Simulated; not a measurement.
# O4Cu2Na6, r2SCAN: a self-consistent calculation at fixed positions

Program: an electronic-structure code (development build), plane waves with its own PAW datasets. The cell is a known structure type with other elements put in, at an estimated volume. It was generated, and needn't be a real material.

## Input

Lengths are in Å, energies in eV and positions fractional. Keys for the starting density, mixing and convergence are left out.

```yaml
crystal:
  lattice:
    - [0.0, 0.0, 5.7275555]
    - [5.28250951, 0.0, 0.0]
    - [2.64125426, 5.27283462, -2.86377775]
  atoms:
    - { symbol: O, position: [0.135, 0.135, 0.27] }
    - { symbol: O, position: [0.865, 0.865, 0.73] }
    - { symbol: O, position: [0.365, 0.405, 0.73] }
    - { symbol: O, position: [0.635, 0.595, 0.27] }
    - { symbol: Cu, position: [0.0, 0.0, 0.0] }
    - { symbol: Cu, position: [0.5, 0.0, 0.0] }
    - { symbol: Na, position: [0.49, 0.76, 0.48] }
    - { symbol: Na, position: [0.01, 0.24, 0.52] }
    - { symbol: Na, position: [0.51, 0.24, 0.52] }
    - { symbol: Na, position: [0.99, 0.76, 0.48] }
    - { symbol: Na, position: [0.25, 0.5, 0.0] }
    - { symbol: Na, position: [0.75, 0.5, 0.0] }
kpoints:
  mp_grid: { grid: [4, 4, 4], shift: [0.0, 0.0, 0.0] }
magnetization:
  spin_polarized: false
scf:
  occupations: { method: fermi_dirac }
  lower_state_search: "off"
hamiltonian:
  pseudopotentials: { kind: paw }
  xc: r2scan
basis:
  ecutwfc: 500
```

## Result

- Free energy: -24472.3250 eV per cell, -2039.3604 eV per atom (its zero depends on the PAW datasets)
- Energy extrapolated to zero smearing: -24472.3249 eV per cell
- Valence electrons: 116
- k-points at the start of the run: 18
- Spin: not polarised

Electrons near each atom are the smooth valence density's integral over a sphere (radii in Å: O 0.95, Cu 1.40, Na 1.40). The spheres may overlap, only waves up to 11 Å⁻¹ are summed, and the values aren't ionic charges.

| Atom | Electrons |
|---|---|
| O 1 | 5.63 |
| O 2 | 5.63 |
| O 3 | 5.63 |
| O 4 | 5.63 |
| Cu 5 | 18.53 |
| Cu 6 | 18.53 |
| Na 7 | 8.53 |
| Na 8 | 8.53 |
| Na 9 | 8.53 |
| Na 10 | 8.53 |
| Na 11 | 8.48 |
| Na 12 | 8.48 |

Long-wave Fourier components of the smooth valence density, as its integral over the cell times exp(-iG·r), in electrons:

| h k l | d, Å | Re | Im |
|---|---|---|---|
| 0 0 1 | 5.273 | 16.1 | 0.00 |
| 0 1 0 | 4.723 | 18.3 | 0.00 |
| 0 1 1 | 4.723 | 18.3 | 0.00 |
| 1 1 1 | 3.127 | -18.7 | 0.00 |
| 1 1 -1 | 3.127 | 18.7 | 0.00 |
| 1 -1 0 | 3.127 | 18.7 | 0.00 |
| 1 -1 -2 | 3.127 | -18.7 | 0.00 |
| 0 1 2 | 2.926 | 12.5 | 0.00 |
| 0 1 -1 | 2.926 | 12.5 | 0.00 |
| 2 0 -1 | 2.864 | 6.74 | 0.00 |
| 0 2 1 | 2.641 | 49.3 | 0.00 |
| 0 0 2 | 2.636 | 48.5 | 0.00 |
| 2 0 0 | 2.517 | 36.7 | 0.00 |
| 2 0 -2 | 2.517 | 36.7 | 0.00 |

This state isn't known to be the ground state.
